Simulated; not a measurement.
# Cr2O4, PBE +U: a self-consistent calculation at fixed positions

Program: an electronic-structure code (development build), plane waves with its own PAW datasets. The cell is a known structure type with other elements put in, at an estimated volume. It was generated, and needn't be a real material.

## Input

Lengths are in Å, energies in eV and positions fractional. Keys for the starting density, mixing and convergence are left out.

```yaml
crystal:
  lattice:
    - [4.5422484, 0.0, 0.0]
    - [0.0, 4.5422484, 0.0]
    - [0.0, 0.0, 2.9858546]
  atoms:
    - { symbol: Cr, position: [0.0, 0.0, 0.0], spin: 2.0 }
    - { symbol: Cr, position: [0.5, 0.5, 0.5], spin: -2.0 }
    - { symbol: O, position: [0.304, 0.304, 0.0] }
    - { symbol: O, position: [0.696, 0.696, 0.0] }
    - { symbol: O, position: [0.804, 0.196, 0.5] }
    - { symbol: O, position: [0.196, 0.804, 0.5] }
kpoints:
  mp_grid: { grid: [4, 4, 6], shift: [0.0, 0.0, 0.0] }
magnetization:
  spin_polarized: true
scf:
  occupations: { method: fermi_dirac, width: 0.0668 }
hamiltonian:
  pseudopotentials: { kind: paw }
  xc: pbe
  hubbard:
    projectors: all-electron-ortho-atomic
    sites: [{ species: Cr, l: d, u_eff: 3.78 }]
basis:
  ecutwfc: 420
```

## Result

- Free energy: -9020.6564 eV per cell, -1503.4427 eV per atom (its zero depends on the PAW datasets)
- Energy extrapolated to zero smearing: -9020.6436 eV per cell
- Valence electrons: 52
- k-points at the start of the run: 28
- Spin: collinear
- Total spin moment of the cell: about -4.0 μB

Electrons near each atom are the smooth valence density's integral over a sphere (radii in Å: Cr 1.40, O 0.95). The spheres may overlap, only waves up to 11 Å⁻¹ are summed, and the values aren't ionic charges. The spin moments are the program's own, from other spheres that don't overlap.

| Atom | Electrons | Spin moment, μB |
|---|---|---|
| Cr 1 | 14.21 | -2.16 |
| Cr 2 | 14.21 | -2.16 |
| O 3 | 5.68 | 0.30 |
| O 4 | 5.68 | 0.30 |
| O 5 | 5.68 | 0.30 |
| O 6 | 5.68 | 0.30 |

Long-wave Fourier components of the smooth valence density, as its integral over the cell times exp(-iG·r), in electrons:

| h k l | d, Å | Re | Im |
|---|---|---|---|
| 1 1 0 | 3.212 | 21.2 | 0.00 |
| 1 -1 0 | 3.212 | 21.2 | 0.00 |
| 0 1 1 | 2.495 | 11.0 | 0.00 |
| 0 1 -1 | 2.495 | 11.0 | 0.00 |
| 1 0 1 | 2.495 | 11.0 | 0.00 |
| 1 0 -1 | 2.495 | 11.0 | 0.00 |
| 0 2 0 | 2.271 | 4.01 | 0.00 |
| 2 0 0 | 2.271 | 4.01 | 0.00 |
| 1 1 1 | 2.187 | -12.0 | 0.00 |
| 1 1 -1 | 2.187 | -12.0 | 0.00 |
| 1 -1 1 | 2.187 | 12.0 | 0.00 |
| 1 -1 -1 | 2.187 | 12.0 | 0.00 |
| 1 2 0 | 2.031 | 7.32 | 0.00 |
| 1 -2 0 | 2.031 | -7.32 | 0.00 |

This state isn't known to be the ground state.
